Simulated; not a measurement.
# Ir3Zr, a composed functional: a self-consistent calculation at fixed positions

Program: an electronic-structure code (development build), plane waves with its own PAW datasets. The cell matches entry 1523584 of the Crystallography Open Database, at 1.001 times its volume per atom.

## Input

Lengths are in Å, energies in eV and positions fractional. Keys for the starting density, mixing and convergence are left out.

```yaml
crystal:
  lattice:
    - [3.941175, 0.0, 0.0]
    - [0.0, 3.941175, 0.0]
    - [0.0, 0.0, 3.941175]
  atoms:
    - { symbol: Ir, position: [0.0, 0.5, 0.5] }
    - { symbol: Ir, position: [0.5, 0.0, 0.5] }
    - { symbol: Ir, position: [0.5, 0.5, 0.0] }
    - { symbol: Zr, position: [0.0, 0.0, 0.0] }
kpoints:
  mp_grid: { grid: [3, 3, 3], shift: [0, 0, 0] }
magnetization:
  spin_polarized: false
scf:
  occupations: { method: fermi_dirac }
hamiltonian:
  pseudopotentials: { kind: paw }
  xc:
    exchange: pbe
    correlation: pbe
    exx: { coeff: 0.441, omega: 0.138 }
basis:
  ecutwfc: 420
```

## Result

The hybrid ran on the mesh above. Its free energy and density were then corrected to a 5×5×5 mesh, by adding the change that a PBE run showed between the two meshes.

- Free energy: -40006.5126 eV per cell, -10001.6281 eV per atom (its zero depends on the PAW datasets)
- Valence electrons: 63
- k-points at the start of the run: 4
- Spin: not polarised

Electrons near each atom are the smooth valence density's integral over a sphere (radii in Å: Ir 1.40, Zr 1.40). The spheres may overlap, only waves up to 11 Å⁻¹ are summed, and the values aren't ionic charges.

| Atom | Electrons |
|---|---|
| Ir 1 | 16.19 |
| Ir 2 | 16.19 |
| Ir 3 | 16.19 |
| Zr 4 | 10.25 |

Long-wave Fourier components of the smooth valence density, as its integral over the cell times exp(-iG·r), in electrons:

| h k l | d, Å | Re | Im |
|---|---|---|---|
| 0 0 1 | 3.941 | -4.68 | 0.00 |
| 0 1 0 | 3.941 | -4.68 | 0.00 |
| 1 0 0 | 3.941 | -4.68 | 0.00 |
| 0 1 1 | 2.787 | -3.86 | 0.00 |
| 0 1 -1 | 2.787 | -3.86 | 0.00 |
| 1 0 1 | 2.787 | -3.86 | 0.00 |
| 1 0 -1 | 2.787 | -3.86 | 0.00 |
| 1 1 0 | 2.787 | -3.86 | 0.00 |
| 1 -1 0 | 2.787 | -3.86 | 0.00 |
| 1 1 1 | 2.275 | 24.9 | 0.00 |
| 1 1 -1 | 2.275 | 24.9 | 0.00 |
| 1 -1 1 | 2.275 | 24.9 | 0.00 |
| 1 -1 -1 | 2.275 | 24.9 | 0.00 |
| 0 0 2 | 1.971 | 19.5 | 0.00 |

This state isn't known to be the ground state.
